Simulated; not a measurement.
# HfO2Na4H4, a composed functional: a self-consistent calculation at fixed positions

Program: an electronic-structure code (development build), plane waves with its own PAW datasets. The cell is a stack of two films. It was generated, and needn't be a real material.

## Input

Lengths are in Å, energies in eV and positions fractional. Keys for the starting density, mixing and convergence are left out.

```yaml
crystal:
  lattice:
    - [3.509952, 0.004478, 0.010706]
    - [-0.90229, -3.273598, -0.002823]
    - [0.041262, 0.000347, 13.486124]
  atoms:
    - { symbol: Hf, position: [0.577404, 0.947221, 0.02574] }
    - { symbol: O, position: [0.276054, 0.403691, 0.086054] }
    - { symbol: O, position: [0.524844, 0.988225, 0.180448] }
    - { symbol: Na, position: [0.788501, 0.028174, 0.329702] }
    - { symbol: Na, position: [0.222106, 0.472929, 0.512789] }
    - { symbol: Na, position: [0.686372, 0.952982, 0.699047] }
    - { symbol: Na, position: [0.172738, 0.400218, 0.887197] }
    - { symbol: H, position: [0.22539, 0.465301, 0.320563] }
    - { symbol: H, position: [0.729137, 0.01485, 0.509742] }
    - { symbol: H, position: [0.210395, 0.456852, 0.698453] }
    - { symbol: H, position: [0.712389, 0.972637, 0.888988] }
kpoints:
  mp_grid: { grid: [5, 6, 2], shift: [0.5, 0.0, 0.0] }
magnetization:
  spin_polarized: false
scf:
  occupations: { method: gaussian, width: 0.1028 }
  lower_state_search: "off"
hamiltonian:
  pseudopotentials: { kind: paw }
  xc:
    exchange: { pbe: { weight: 1.0, kappa: 0.929, mu: 0.2641 } }
    correlation: pbesol
basis:
  ecutwfc: 420
```

## Result

- Free energy: -22986.3409 eV per cell, -2089.6674 eV per atom (its zero depends on the PAW datasets)
- Energy extrapolated to zero smearing: -22986.3349 eV per cell
- Valence electrons: 78
- k-points at the start of the run: 32
- Spin: not polarised

Electrons near each atom are the smooth valence density's integral over a sphere (radii in Å: Hf 1.40, O 0.95, Na 1.40, H 0.66). The spheres may overlap, only waves up to 11 Å⁻¹ are summed, and the values aren't ionic charges.

| Atom | Electrons |
|---|---|
| Hf 1 | 24.17 |
| O 2 | 5.55 |
| O 3 | 5.44 |
| Na 4 | 8.42 |
| Na 5 | 8.32 |
| Na 6 | 8.31 |
| Na 7 | 8.53 |
| H 8 | 0.60 |
| H 9 | 0.65 |
| H 10 | 0.65 |
| H 11 | 0.72 |

Long-wave Fourier components of the smooth valence density, as its integral over the cell times exp(-iG·r), in electrons:

| h k l | d, Å | Re | Im |
|---|---|---|---|
| 0 0 1 | 13.486 | 22.5 | -4.83 |
| 0 0 2 | 6.743 | 19.3 | -7.07 |
| 0 0 3 | 4.495 | 16.0 | -8.51 |
| 1 0 0 | 3.382 | -18.5 | 4.93 |
| 0 0 4 | 3.372 | 10.6 | -9.95 |
| 1 0 1 | 3.285 | -14.0 | 7.44 |
| 1 0 -1 | 3.276 | -20.9 | -3.25 |
| 0 1 0 | 3.272 | 19.2 | -1.11 |
| 0 1 -1 | 3.180 | 13.5 | 10.4 |
| 0 1 1 | 3.180 | 12.8 | -6.18 |
| 1 0 2 | 3.031 | -8.04 | 5.98 |
| 1 0 -2 | 3.016 | -11.3 | -23.0 |
| 0 1 -2 | 2.944 | -8.39 | 8.89 |
| 0 1 2 | 2.944 | 2.52 | -5.78 |

This state isn't known to be the ground state.
